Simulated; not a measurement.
# Ca2S2O8, a composed functional: a self-consistent calculation at fixed positions

Program: an electronic-structure code (development build), plane waves with its own PAW datasets. The cell matches entry 9017826 of the Crystallography Open Database, at 1.039 times its volume per atom.

## Input

Lengths are in Å, energies in eV and positions fractional. Keys for the starting density, mixing and convergence are left out.

```yaml
crystal:
  lattice:
    - [-3.1549533, 0.0, 3.52969896]
    - [0.0, -7.06952617, 0.0]
    - [3.1549533, 0.0, 3.52969896]
  atoms:
    - { symbol: Ca, position: [0.654, 0.25, 0.346] }
    - { symbol: Ca, position: [0.346, 0.75, 0.654] }
    - { symbol: S, position: [0.846, 0.75, 0.154] }
    - { symbol: S, position: [0.154, 0.25, 0.846] }
    - { symbol: O, position: [0.704, 0.92, 0.296] }
    - { symbol: O, position: [0.296, 0.08, 0.704] }
    - { symbol: O, position: [0.704, 0.58, 0.296] }
    - { symbol: O, position: [0.296, 0.42, 0.704] }
    - { symbol: O, position: [0.153, 0.75, 0.193] }
    - { symbol: O, position: [0.193, 0.25, 0.153] }
    - { symbol: O, position: [0.807, 0.75, 0.847] }
    - { symbol: O, position: [0.847, 0.25, 0.807] }
kpoints:
  mp_grid: { grid: [4, 3, 4], shift: [0.5, 0.0, 0.5] }
magnetization:
  spin_polarized: false
scf:
  occupations: { method: cold, width: 0.0133 }
  lower_state_search: "off"
hamiltonian:
  pseudopotentials: { kind: paw }
  xc: { exchange: { b88: 0.74, rpw86: 0.26 }, correlation: lyp }
basis:
  ecutwfc: 420
```

## Result

- Free energy: -10041.6814 eV per cell, -836.8068 eV per atom (its zero depends on the PAW datasets)
- Energy extrapolated to zero smearing: -10041.6814 eV per cell
- Valence electrons: 80
- k-points at the start of the run: 12
- Spin: not polarised

Electrons near each atom are the smooth valence density's integral over a sphere (radii in Å: Ca 1.40, S 1.32, O 0.95). The spheres may overlap, only waves up to 11 Å⁻¹ are summed, and the values aren't ionic charges.

| Atom | Electrons |
|---|---|
| Ca 1 | 8.41 |
| Ca 2 | 8.41 |
| S 3 | 9.89 |
| S 4 | 9.89 |
| O 5 | 5.94 |
| O 6 | 5.94 |
| O 7 | 5.94 |
| O 8 | 5.94 |
| O 9 | 5.94 |
| O 10 | 5.94 |
| O 11 | 5.94 |
| O 12 | 5.94 |

Long-wave Fourier components of the smooth valence density, as its integral over the cell times exp(-iG·r), in electrons:

| h k l | d, Å | Re | Im |
|---|---|---|---|
| 0 0 1 | 4.705 | -0.28 | 0.00 |
| 1 0 0 | 4.705 | -0.28 | 0.00 |
| 0 1 1 | 3.917 | 4.85 | 0.00 |
| 0 1 -1 | 3.917 | -4.85 | 0.00 |
| 1 1 0 | 3.917 | -4.85 | 0.00 |
| 1 -1 0 | 3.917 | 4.85 | 0.00 |
| 0 2 0 | 3.535 | -27.2 | 0.00 |
| 1 0 1 | 3.530 | 26.7 | 0.00 |
| 1 0 -1 | 3.155 | -3.42 | 0.00 |
| 1 1 -1 | 2.881 | -13.7 | 0.00 |
| 1 -1 -1 | 2.881 | 13.7 | 0.00 |
| 0 2 1 | 2.826 | -6.83 | 0.00 |
| 0 2 -1 | 2.826 | -6.83 | 0.00 |
| 1 2 0 | 2.826 | -6.83 | 0.00 |

This state isn't known to be the ground state.
